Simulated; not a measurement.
# Ta4O10, PBE: a self-consistent calculation at fixed positions

Program: an electronic-structure code (development build), plane waves with its own PAW datasets. The cell matches entry 2102123 of the Crystallography Open Database, at 1.000 times its volume per atom.

## Input

Lengths are in Å, energies in eV and positions fractional. Keys for the starting density, mixing and convergence are left out.

```yaml
crystal:
  lattice:
    - [6.39265, 2.42685, 0.0]
    - [6.39265, -2.42685, 0.0]
    - [1.36195, 0.0, -5.35719]
  atoms:
    - { symbol: Ta, position: [0.3865, 0.8925, 0.7377] }
    - { symbol: Ta, position: [0.1075, 0.6135, 0.7623] }
    - { symbol: Ta, position: [0.6135, 0.1075, 0.2623] }
    - { symbol: Ta, position: [0.8925, 0.3865, 0.2377] }
    - { symbol: O, position: [0.102, 0.898, 0.75] }
    - { symbol: O, position: [0.898, 0.102, 0.25] }
    - { symbol: O, position: [0.44, 0.338, 0.01] }
    - { symbol: O, position: [0.662, 0.56, 0.49] }
    - { symbol: O, position: [0.56, 0.662, 0.99] }
    - { symbol: O, position: [0.338, 0.44, 0.51] }
    - { symbol: O, position: [0.73, 0.868, 0.645] }
    - { symbol: O, position: [0.132, 0.27, 0.855] }
    - { symbol: O, position: [0.27, 0.132, 0.355] }
    - { symbol: O, position: [0.868, 0.73, 0.145] }
kpoints:
  mp_grid: { grid: [4, 4, 4], shift: [0.5, 0.5, 0.0] }
magnetization:
  spin_polarized: false
scf:
  occupations: { method: fermi_dirac }
  lower_state_search: "off"
hamiltonian:
  pseudopotentials: { kind: paw }
  xc: pbe
basis:
  ecutwfc: 420
```

## Result

- Free energy: -45415.7518 eV per cell, -3243.9823 eV per atom (its zero depends on the PAW datasets)
- Energy extrapolated to zero smearing: -45415.7518 eV per cell
- Valence electrons: 112
- k-points at the start of the run: 22
- Spin: not polarised

Electrons near each atom are the smooth valence density's integral over a sphere (radii in Å: Ta 1.40, O 0.95). The spheres may overlap, only waves up to 11 Å⁻¹ are summed, and the values aren't ionic charges.

| Atom | Electrons |
|---|---|
| Ta 1 | 12.48 |
| Ta 2 | 12.48 |
| Ta 3 | 12.48 |
| Ta 4 | 12.48 |
| O 5 | 5.83 |
| O 6 | 5.83 |
| O 7 | 5.97 |
| O 8 | 5.97 |
| O 9 | 5.97 |
| O 10 | 5.97 |
| O 11 | 5.81 |
| O 12 | 5.81 |
| O 13 | 5.81 |
| O 14 | 5.81 |

Long-wave Fourier components of the smooth valence density, as its integral over the cell times exp(-iG·r), in electrons:

| h k l | d, Å | Re | Im |
|---|---|---|---|
| 1 1 0 | 6.196 | -10.8 | 0.00 |
| 0 1 0 | 4.519 | -0.62 | 0.00 |
| 1 0 0 | 4.519 | -0.62 | 0.00 |
| 0 1 1 | 3.618 | -26.4 | 0.00 |
| 1 0 1 | 3.618 | 26.4 | 0.00 |
| 0 1 -1 | 3.311 | 19.8 | 0.00 |
| 1 0 -1 | 3.311 | -19.8 | 0.00 |
| 1 2 0 | 3.146 | 2.29 | 0.00 |
| 2 1 0 | 3.146 | 2.29 | 0.00 |
| 2 2 0 | 3.098 | -26.8 | 0.00 |
| 1 2 1 | 2.966 | 18.8 | 0.00 |
| 2 1 1 | 2.966 | -18.8 | 0.00 |
| 1 1 2 | 2.714 | 10.3 | 0.00 |
| 0 0 2 | 2.679 | -18.3 | 0.00 |

This state isn't known to be the ground state.
